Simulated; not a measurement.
# Cl4Be2, r2SCANh: a self-consistent calculation at fixed positions

Program: an electronic-structure code (development build), plane waves with its own PAW datasets. The cell is a known structure type with other elements put in, then strained and with its atoms displaced. It was generated, and needn't be a real material.

## Input

Lengths are in Å, energies in eV and positions fractional. Keys for the starting density, mixing and convergence are left out.

```yaml
crystal:
  lattice:
    - [-0.028361, 0.095291, 5.091427]
    - [5.265137, -0.118415, -0.028314]
    - [2.535547, 4.675509, -2.470532]
  atoms:
    - { symbol: Cl, position: [0.130725, 0.129843, 0.218331] }
    - { symbol: Cl, position: [0.876899, 0.925963, 0.732465] }
    - { symbol: Cl, position: [0.360968, 0.343783, 0.772005] }
    - { symbol: Cl, position: [0.623549, 0.666665, 0.237592] }
    - { symbol: Be, position: [0.237475, 0.969691, 0.008143] }
    - { symbol: Be, position: [0.751844, 0.01841, 0.991272] }
kpoints:
  mp_grid: { grid: [2, 2, 2], shift: [0, 0, 0] }
magnetization:
  spin_polarized: false
scf:
  occupations: { method: gaussian, width: 0.0625 }
hamiltonian:
  pseudopotentials: { kind: paw }
  xc: r2scanh
basis:
  ecutwfc: 500
```

## Result

The hybrid ran on the mesh above. Its free energy and density were then corrected to a 4×4×4 mesh, by adding the change that an r2SCAN run showed between the two meshes.

- Free energy: -4529.7992 eV per cell, -754.9665 eV per atom (its zero depends on the PAW datasets)
- Valence electrons: 32
- k-points at the start of the run: 8
- Spin: not polarised

Electrons near each atom are the smooth valence density's integral over a sphere (radii in Å: Cl 1.28, Be 1.31). The spheres may overlap, only waves up to 11 Å⁻¹ are summed, and the values aren't ionic charges.

| Atom | Electrons |
|---|---|
| Cl 1 | 6.32 |
| Cl 2 | 6.32 |
| Cl 3 | 6.27 |
| Cl 4 | 6.28 |
| Be 5 | 2.53 |
| Be 6 | 2.15 |

Long-wave Fourier components of the smooth valence density, as the integral over the cell of the density times exp(-iG·r), in electrons:

| h k l | d, Å | Re | Im |
|---|---|---|---|
| 0 0 1 | 4.776 | 3.82 | 0.10 |
| 0 1 0 | 4.699 | 4.79 | -1.26 |
| 1 0 0 | 4.562 | 0.28 | -0.56 |
| 0 1 1 | 4.522 | 4.33 | -0.36 |
| 1 0 -1 | 4.424 | -0.53 | -2.00 |
| 1 -1 -1 | 3.675 | 1.00 | -0.14 |
| 1 1 0 | 3.640 | -0.90 | -0.31 |
| 1 -1 0 | 2.999 | 13.7 | 1.55 |
| 1 1 -1 | 2.902 | 12.6 | -2.02 |
| 1 1 1 | 2.888 | -13.0 | 0.36 |
| 1 -1 -2 | 2.834 | -12.5 | 0.05 |
| 0 1 -1 | 2.780 | -1.27 | -1.21 |
| 1 0 1 | 2.745 | -0.11 | -0.43 |
| 0 1 2 | 2.671 | -0.44 | -1.02 |

This state isn't known to be the ground state.
